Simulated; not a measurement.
# La3NAl, r2SCAN: a self-consistent calculation at fixed positions

Program: an electronic-structure code (development build), plane waves with its own PAW datasets. The cell is a known structure type with other elements put in, at an estimated volume, with no exact symmetry. It was generated, and needn't be a real material.

## Input

Lengths are in Å, energies in eV and positions fractional. Keys for the starting density, mixing and convergence are left out.

```yaml
crystal:
  lattice:
    - [4.85771636, 0.02579686, -0.04394291]
    - [0.02579686, 4.95314743, -0.02731667]
    - [-0.04394291, -0.02731667, 4.79939106]
  atoms:
    - { symbol: La, position: [0.511382, 0.486483, 0.000304] }
    - { symbol: La, position: [0.994841, 0.50086, 0.491463] }
    - { symbol: La, position: [0.492712, 0.009349, 0.498519] }
    - { symbol: "N", position: [0.497935, 0.509867, 0.508276] }
    - { symbol: Al, position: [0.016418, 0.993527, 0.003474] }
kpoints:
  mp_grid: { grid: [4, 4, 4], shift: [0.0, 0.5, 0.0] }
magnetization:
  spin_polarized: false
scf:
  occupations: { method: fermi_dirac }
  lower_state_search: "off"
hamiltonian:
  pseudopotentials: { kind: paw }
  xc: r2scan
basis:
  ecutwfc: 500
```

## Result

- Free energy: -19723.0324 eV per cell, -3944.6065 eV per atom (its zero depends on the PAW datasets)
- Energy extrapolated to zero smearing: -19722.9959 eV per cell
- Valence electrons: 41
- k-points at the start of the run: 32
- Spin: not polarised

Electrons near each atom are the smooth valence density's integral over a sphere (radii in Å: La 1.40, N 1.02, Al 1.40). The spheres may overlap, only waves up to 11 Å⁻¹ are summed, and the values aren't ionic charges.

| Atom | Electrons |
|---|---|
| La 1 | 8.42 |
| La 2 | 8.40 |
| La 3 | 8.37 |
| N 4 | 5.02 |
| Al 5 | 1.98 |

Long-wave Fourier components of the smooth valence density, as its integral over the cell times exp(-iG·r), in electrons:

| h k l | d, Å | Re | Im |
|---|---|---|---|
| 0 1 0 | 4.953 | -9.96 | -0.66 |
| 1 0 0 | 4.857 | -9.86 | 0.17 |
| 0 0 1 | 4.799 | -9.80 | -0.27 |
| 1 1 0 | 3.486 | -0.19 | -0.26 |
| 0 1 -1 | 3.466 | -0.17 | -0.36 |
| 1 -1 0 | 3.450 | -0.22 | -1.30 |
| 1 0 -1 | 3.445 | -0.19 | 0.80 |
| 0 1 1 | 3.427 | -0.19 | -0.35 |
| 1 0 1 | 3.383 | -0.15 | -0.07 |
| 1 1 -1 | 2.849 | 7.81 | -0.15 |
| 1 -1 -1 | 2.808 | 7.50 | -0.72 |
| 1 -1 1 | 2.794 | 7.34 | 0.04 |
| 1 1 1 | 2.793 | 7.42 | 0.60 |
| 0 2 0 | 2.476 | 11.1 | -0.24 |

This state isn't known to be the ground state.
